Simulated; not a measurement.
# Gd3Pd7V4, PBE: a self-consistent calculation at fixed positions

Program: an electronic-structure code (development build), plane waves with its own PAW datasets. The cell is a known structure type with other elements put in, then strained and with its atoms displaced. It was generated, and needn't be a real material.

## Input

Lengths are in Å, energies in eV and positions fractional. Keys for the starting density, mixing and convergence are left out.

```yaml
crystal:
  lattice:
    - [-0.02655, 3.884915, -0.096357]
    - [7.747232, -1.993407, -0.021621]
    - [-2.136705, 2.140192, -7.656708]
  atoms:
    - { symbol: Gd, position: [0.683016, 0.681732, 0.324896] }
    - { symbol: Gd, position: [0.334814, 0.326299, 0.679173] }
    - { symbol: Gd, position: [0.01577, 0.007395, 0.978286] }
    - { symbol: Pd, position: [0.535015, 0.273578, 0.253196] }
    - { symbol: Pd, position: [0.468456, 0.714444, 0.743603] }
    - { symbol: Pd, position: [0.304293, 0.968251, 0.363614] }
    - { symbol: Pd, position: [0.676534, 0.039241, 0.631078] }
    - { symbol: Pd, position: [0.167383, 0.419416, 0.086215] }
    - { symbol: Pd, position: [0.865702, 0.573841, 0.919879] }
    - { symbol: Pd, position: [0.010399, 0.509533, 0.503339] }
    - { symbol: V, position: [0.329913, 0.75035, 0.07859] }
    - { symbol: V, position: [0.669436, 0.255161, 0.943549] }
    - { symbol: V, position: [0.116164, 0.824436, 0.61743] }
    - { symbol: V, position: [0.888933, 0.175542, 0.387287] }
kpoints:
  mp_grid: { grid: [5, 3, 3], shift: [0.0, 0.0, 0.5] }
magnetization:
  spin_polarized: false
scf:
  occupations: { method: fermi_dirac }
  lower_state_search: "off"
hamiltonian:
  pseudopotentials: { kind: paw }
  xc: pbe
basis:
  ecutwfc: 420
```

## Result

- Free energy: -88436.5512 eV per cell, -6316.8965 eV per atom (its zero depends on the PAW datasets)
- Energy extrapolated to zero smearing: -88435.2696 eV per cell
- Valence electrons: 232
- k-points at the start of the run: 23
- Spin: not polarised

Electrons near each atom are the smooth valence density's integral over a sphere (radii in Å: Gd 1.40, Pd 1.40, V 1.40). The spheres may overlap, only waves up to 11 Å⁻¹ are summed, and the values aren't ionic charges.

| Atom | Electrons |
|---|---|
| Gd 1 | 16.08 |
| Gd 2 | 16.06 |
| Gd 3 | 16.05 |
| Pd 4 | 17.61 |
| Pd 5 | 17.59 |
| Pd 6 | 17.66 |
| Pd 7 | 17.63 |
| Pd 8 | 17.60 |
| Pd 9 | 17.57 |
| Pd 10 | 17.50 |
| V 11 | 12.42 |
| V 12 | 12.59 |
| V 13 | 12.66 |
| V 14 | 12.62 |

Long-wave Fourier components of the smooth valence density, as its integral over the cell times exp(-iG·r), in electrons:

| h k l | d, Å | Re | Im |
|---|---|---|---|
| 0 0 1 | 7.620 | -5.49 | 0.57 |
| 0 1 0 | 7.468 | -7.39 | -1.01 |
| 0 1 -1 | 6.200 | -3.23 | -2.42 |
| 0 1 1 | 4.752 | -27.8 | -2.82 |
| 0 1 -2 | 3.820 | -2.31 | -6.20 |
| 0 0 2 | 3.810 | 8.99 | 0.21 |
| 0 2 -1 | 3.761 | -7.21 | -1.64 |
| 1 -1 1 | 3.747 | -2.65 | 0.21 |
| 0 2 0 | 3.734 | -5.63 | -3.73 |
| 1 0 0 | 3.663 | -1.54 | -3.66 |
| 1 0 1 | 3.632 | 3.44 | -0.18 |
| 1 -1 0 | 3.555 | -17.3 | -2.36 |
| 1 -1 2 | 3.198 | 6.02 | 4.31 |
| 1 -2 1 | 3.123 | -0.64 | 3.15 |

This state isn't known to be the ground state.
